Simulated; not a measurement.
# Co8B2Nd2, a composed functional: a self-consistent calculation at fixed positions

Program: an electronic-structure code (development build), plane waves with its own PAW datasets. The cell is a slab in vacuum. It was generated, and needn't be a real material.

## Input

Lengths are in Å, energies in eV and positions fractional. Keys for the starting density, mixing and convergence are left out.

```yaml
crystal:
  lattice:
    - [5.173724, 0.0, 0.0]
    - [2.622438, 8.112813, 0.0]
    - [0.0, 0.0, 12.969183]
  atoms:
    - { symbol: Co, position: [0.257686, 0.888488, 0.071782] }
    - { symbol: Co, position: [0.324034, 0.711701, 0.280205] }
    - { symbol: B, position: [0.067601, 0.274823, 0.210759] }
    - { symbol: B, position: [0.523154, 0.373762, 0.122414] }
    - { symbol: Co, position: [0.405273, 0.163373, 0.108643] }
    - { symbol: Co, position: [0.201134, 0.014317, 0.251579] }
    - { symbol: Co, position: [0.858714, 0.184947, 0.122842] }
    - { symbol: Co, position: [0.75639, 0.460567, 0.246673] }
    - { symbol: Co, position: [0.427513, 0.617222, 0.074887] }
    - { symbol: Co, position: [0.189765, 0.483421, 0.224036] }
    - { symbol: Nd, position: [0.778361, 0.858433, 0.160419] }
    - { symbol: Nd, position: [0.94764, 0.456961, 0.005456] }
kpoints:
  mp_grid: { grid: [4, 3, 1], shift: [0.5, 0.5, 0.0] }
magnetization:
  spin_polarized: false
scf:
  occupations: { method: fermi_dirac }
  lower_state_search: "off"
hamiltonian:
  pseudopotentials: { kind: paw }
  xc: { exchange: b88, correlation: pbe }
basis:
  ecutwfc: 420
```

## Result

- Free energy: -56085.1969 eV per cell, -4673.7664 eV per atom (its zero depends on the PAW datasets)
- Energy extrapolated to zero smearing: -56084.2223 eV per cell
- Valence electrons: 170
- k-points at the start of the run: 6
- Spin: not polarised

Electrons near each atom are the smooth valence density's integral over a sphere (radii in Å: Co 1.39, B 1.15, Nd 1.40). The spheres may overlap, only waves up to 11 Å⁻¹ are summed, and the values aren't ionic charges.

| Atom | Electrons |
|---|---|
| Co 1 | 16.46 |
| Co 2 | 16.26 |
| B 3 | 3.02 |
| B 4 | 2.84 |
| Co 5 | 16.65 |
| Co 6 | 16.42 |
| Co 7 | 17.00 |
| Co 8 | 16.59 |
| Co 9 | 16.64 |
| Co 10 | 16.67 |
| Nd 11 | 11.51 |
| Nd 12 | 11.52 |

Long-wave Fourier components of the smooth valence density, as its integral over the cell times exp(-iG·r), in electrons:

| h k l | d, Å | Re | Im |
|---|---|---|---|
| 0 0 1 | 12.969 | 77.7 | -120 |
| 0 1 0 | 8.113 | -10.6 | 2.93 |
| 0 1 1 | 6.878 | 2.91 | -0.35 |
| 0 1 -1 | 6.878 | -2.07 | -11.0 |
| 0 0 2 | 6.485 | -33.9 | -71.3 |
| 0 1 2 | 5.065 | -5.46 | -14.8 |
| 0 1 -2 | 5.065 | 19.5 | 10.1 |
| 1 1 0 | 4.935 | 24.2 | -31.8 |
| 1 0 0 | 4.923 | -2.27 | -32.5 |
| 1 1 1 | 4.613 | -13.4 | -30.6 |
| 1 1 -1 | 4.613 | 26.5 | 8.89 |
| 1 0 1 | 4.603 | -29.3 | -7.17 |
| 1 0 -1 | 4.603 | 20.5 | -9.67 |
| 0 0 3 | 4.323 | -13.5 | -0.32 |

This state isn't known to be the ground state.
